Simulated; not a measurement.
# Bi2Na6, r2SCAN: a self-consistent calculation at fixed positions

Program: an electronic-structure code (development build), plane waves with its own PAW datasets. The cell is a known structure type with other elements put in, at an estimated volume, with no exact symmetry. It was generated, and needn't be a real material.

## Input

Lengths are in Å, energies in eV and positions fractional. Keys for the starting density, mixing and convergence are left out.

```yaml
crystal:
  lattice:
    - [5.40774743, -0.0965601, -0.06451133]
    - [-2.78749753, 4.83213394, 0.00650743]
    - [-0.11432772, -0.05269112, 10.01331085]
  atoms:
    - { symbol: Bi, position: [0.335757, 0.626094, 0.243358] }
    - { symbol: Bi, position: [0.704339, 0.358721, 0.758142] }
    - { symbol: Na, position: [0.002884, 0.020449, 0.276722] }
    - { symbol: Na, position: [0.018178, 0.018752, 0.725828] }
    - { symbol: Na, position: [0.296874, 0.659648, 0.585686] }
    - { symbol: Na, position: [0.661433, 0.347498, 0.100885] }
    - { symbol: Na, position: [0.375979, 0.682272, 0.929763] }
    - { symbol: Na, position: [0.690325, 0.369429, 0.431474] }
kpoints:
  mp_grid: { grid: [4, 4, 2], shift: [0.5, 0.5, 0.5] }
magnetization:
  spin_polarized: false
scf:
  occupations: { method: fermi_dirac }
  lower_state_search: "off"
hamiltonian:
  pseudopotentials: { kind: paw }
  xc: r2scan
basis:
  ecutwfc: 500
```

## Result

- Free energy: -33757.5522 eV per cell, -4219.6940 eV per atom (its zero depends on the PAW datasets)
- Energy extrapolated to zero smearing: -33757.5517 eV per cell
- Valence electrons: 84
- k-points at the start of the run: 16
- Spin: not polarised

Electrons near each atom are the smooth valence density's integral over a sphere (radii in Å: Bi 1.40, Na 1.40). The spheres may overlap, only waves up to 11 Å⁻¹ are summed, and the values aren't ionic charges.

| Atom | Electrons |
|---|---|
| Bi 1 | 12.95 |
| Bi 2 | 12.92 |
| Na 3 | 8.28 |
| Na 4 | 8.26 |
| Na 5 | 8.21 |
| Na 6 | 8.20 |
| Na 7 | 8.20 |
| Na 8 | 8.21 |

Long-wave Fourier components of the smooth valence density, as the integral over the cell of the density times exp(-iG·r), in electrons:

| h k l | d, Å | Re | Im |
|---|---|---|---|
| 0 0 1 | 10.011 | -1.91 | -0.57 |
| 0 0 2 | 5.005 | -22.6 | -1.92 |
| 0 1 0 | 4.781 | -17.2 | -1.06 |
| 1 -1 0 | 4.778 | -8.14 | 1.60 |
| 1 0 0 | 4.635 | -8.36 | 1.06 |
| 1 -1 -1 | 4.338 | -7.93 | 5.80 |
| 0 1 -1 | 4.334 | -5.27 | -1.14 |
| 0 1 1 | 4.296 | 2.86 | 3.08 |
| 1 -1 1 | 4.287 | 7.07 | -1.98 |
| 1 0 -1 | 4.248 | 0.01 | -2.10 |
| 1 0 1 | 4.165 | -12.4 | 2.98 |
| 1 -1 -2 | 3.483 | -11.9 | -3.75 |
| 0 1 -2 | 3.477 | -9.03 | 2.54 |
| 1 0 -2 | 3.445 | -9.89 | -0.16 |

This state isn't known to be the ground state.
